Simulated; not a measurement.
# Mg4F7, PBE: a self-consistent calculation at fixed positions

Program: an electronic-structure code (development build), plane waves with its own PAW datasets. The cell is a crystal's, with a point defect. It was generated, and needn't be a real material.

## Input

Lengths are in Å, energies in eV and positions fractional. Keys for the starting density, mixing and convergence are left out.

```yaml
crystal:
  lattice:
    - [4.598333, 0.008595, -0.054635]
    - [0.008595, 4.80881, 0.013539]
    - [-0.072137, 0.017876, 6.200275]
  atoms:
    - { symbol: Mg, position: [0.069832, 0.991987, 0.010501] }
    - { symbol: Mg, position: [0.991437, 0.001363, 0.552231] }
    - { symbol: Mg, position: [0.476919, 0.502231, 0.24907] }
    - { symbol: Mg, position: [0.525628, 0.47619, 0.752012] }
    - { symbol: F, position: [0.29948, 0.298875, 0.990044] }
    - { symbol: F, position: [0.33357, 0.268001, 0.471462] }
    - { symbol: F, position: [0.208627, 0.813351, 0.256499] }
    - { symbol: F, position: [0.76294, 0.664568, 0.956904] }
    - { symbol: F, position: [0.71329, 0.711154, 0.48705] }
    - { symbol: F, position: [0.788216, 0.178455, 0.249953] }
    - { symbol: F, position: [0.819864, 0.241872, 0.741301] }
kpoints:
  mp_grid: { grid: [4, 4, 3], shift: [0.0, 0.0, 0.0] }
magnetization:
  spin_polarized: false
scf:
  occupations: { method: fermi_dirac }
  lower_state_search: "off"
hamiltonian:
  pseudopotentials: { kind: paw }
  xc: pbe
basis:
  ecutwfc: 420
```

## Result

- Free energy: -13367.9023 eV per cell, -1215.2638 eV per atom (its zero depends on the PAW datasets)
- Energy extrapolated to zero smearing: -13367.8698 eV per cell
- Valence electrons: 89
- k-points at the start of the run: 26
- Spin: not polarised

Electrons near each atom are the smooth valence density's integral over a sphere (radii in Å: Mg 1.40, F 0.96). The spheres may overlap, only waves up to 11 Å⁻¹ are summed, and the values aren't ionic charges.

| Atom | Electrons |
|---|---|
| Mg 1 | 9.78 |
| Mg 2 | 9.57 |
| Mg 3 | 9.62 |
| Mg 4 | 10.01 |
| F 5 | 6.80 |
| F 6 | 6.76 |
| F 7 | 6.79 |
| F 8 | 6.74 |
| F 9 | 6.75 |
| F 10 | 6.73 |
| F 11 | 6.82 |

Long-wave Fourier components of the smooth valence density, as its integral over the cell times exp(-iG·r), in electrons:

| h k l | d, Å | Re | Im |
|---|---|---|---|
| 0 0 1 | 6.199 | -0.18 | -3.98 |
| 0 1 0 | 4.809 | -1.77 | -7.80 |
| 1 0 0 | 4.597 | -0.79 | 3.95 |
| 0 1 1 | 3.810 | 3.22 | -3.48 |
| 0 1 -1 | 3.789 | -8.32 | 3.23 |
| 1 0 -1 | 3.735 | 12.1 | -6.62 |
| 1 0 1 | 3.652 | -7.37 | -2.07 |
| 1 1 0 | 3.329 | 25.8 | -1.77 |
| 1 -1 0 | 3.317 | 35.3 | -7.02 |
| 0 0 2 | 3.099 | 2.73 | 1.15 |
| 1 -1 -1 | 2.950 | -1.49 | -10.2 |
| 1 1 -1 | 2.949 | -4.56 | 1.52 |
| 1 1 1 | 2.917 | 3.53 | -6.86 |
| 1 -1 1 | 2.899 | 0.44 | 0.91 |

This state isn't known to be the ground state.
